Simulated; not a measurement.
# Mo2S4, B3LYP: a self-consistent calculation at fixed positions

Program: an electronic-structure code (development build), plane waves with its own PAW datasets. The cell matches entry 9009144 of the Crystallography Open Database, at 1.020 times its volume per atom.

## Input

Lengths are in Å, energies in eV and positions fractional. Keys for the starting density, mixing and convergence are left out.

```yaml
crystal:
  lattice:
    - [3.181341, 0.0, 0.0]
    - [-1.590671, 2.755126, 0.0]
    - [0.0, 0.0, 12.376469]
  atoms:
    - { symbol: Mo, position: [0.33333, 0.66667, 0.25], spin: 2.0 }
    - { symbol: Mo, position: [0.66666, 0.33333, 0.75], spin: 2.0 }
    - { symbol: S, position: [0.33333, 0.66667, 0.629], spin: 0.0 }
    - { symbol: S, position: [0.66666, 0.33333, 0.129], spin: 0.0 }
    - { symbol: S, position: [0.33333, 0.66667, 0.871], spin: 0.0 }
    - { symbol: S, position: [0.66667, 0.33334, 0.371], spin: 0.0 }
kpoints:
  mp_grid: { grid: [4, 4, 1], shift: [0, 0, 0] }
magnetization:
  spin_polarized: true
scf:
  occupations: { method: fermi_dirac }
hamiltonian:
  pseudopotentials: { kind: paw }
  xc: b3lyp
basis:
  ecutwfc: 420
```

## Result

The hybrid ran on the mesh above. Its free energy and density were then corrected to a 6×6×2 mesh, by adding the change that a BLYP run showed between the two meshes.

- Free energy: -13566.8425 eV per cell, -2261.1404 eV per atom (its zero depends on the PAW datasets)
- Valence electrons: 52
- k-points at the start of the run: 4
- Spin: collinear, with every site's spin moment under 0.01 μB

Electrons near each atom are the smooth valence density's integral over a sphere (radii in Å: Mo 1.40, S 1.32). The spheres may overlap, only waves up to 11 Å⁻¹ are summed, and the values aren't ionic charges.

| Atom | Electrons |
|---|---|
| Mo 1 | 13.04 |
| Mo 2 | 13.04 |
| S 3 | 5.58 |
| S 4 | 5.58 |
| S 5 | 5.58 |
| S 6 | 5.58 |

Long-wave Fourier components of the smooth valence density, as its integral over the cell times exp(-iG·r), in electrons:

| h k l | d, Å | Re | Im |
|---|---|---|---|
| 0 0 2 | 6.188 | -24.7 | 0.00 |
| 0 0 4 | 3.094 | 5.00 | 0.00 |
| 0 1 0 | 2.755 | -11.6 | 0.00 |
| 1 -1 0 | 2.755 | -11.6 | 0.00 |
| 1 0 0 | 2.755 | -11.6 | 0.00 |
| 0 1 1 | 2.689 | 6.38 | 0.00 |
| 0 1 -1 | 2.689 | -6.38 | 0.00 |
| 1 0 1 | 2.689 | -6.38 | 0.00 |
| 1 0 -1 | 2.689 | 6.38 | 0.00 |
| 1 -1 1 | 2.689 | 6.38 | 0.00 |
| 1 -1 -1 | 2.689 | -6.38 | 0.00 |
| 0 1 2 | 2.517 | 6.42 | 0.00 |
| 0 1 -2 | 2.517 | 6.42 | 0.00 |
| 1 0 2 | 2.517 | 6.42 | 0.00 |

This state isn't known to be the ground state.
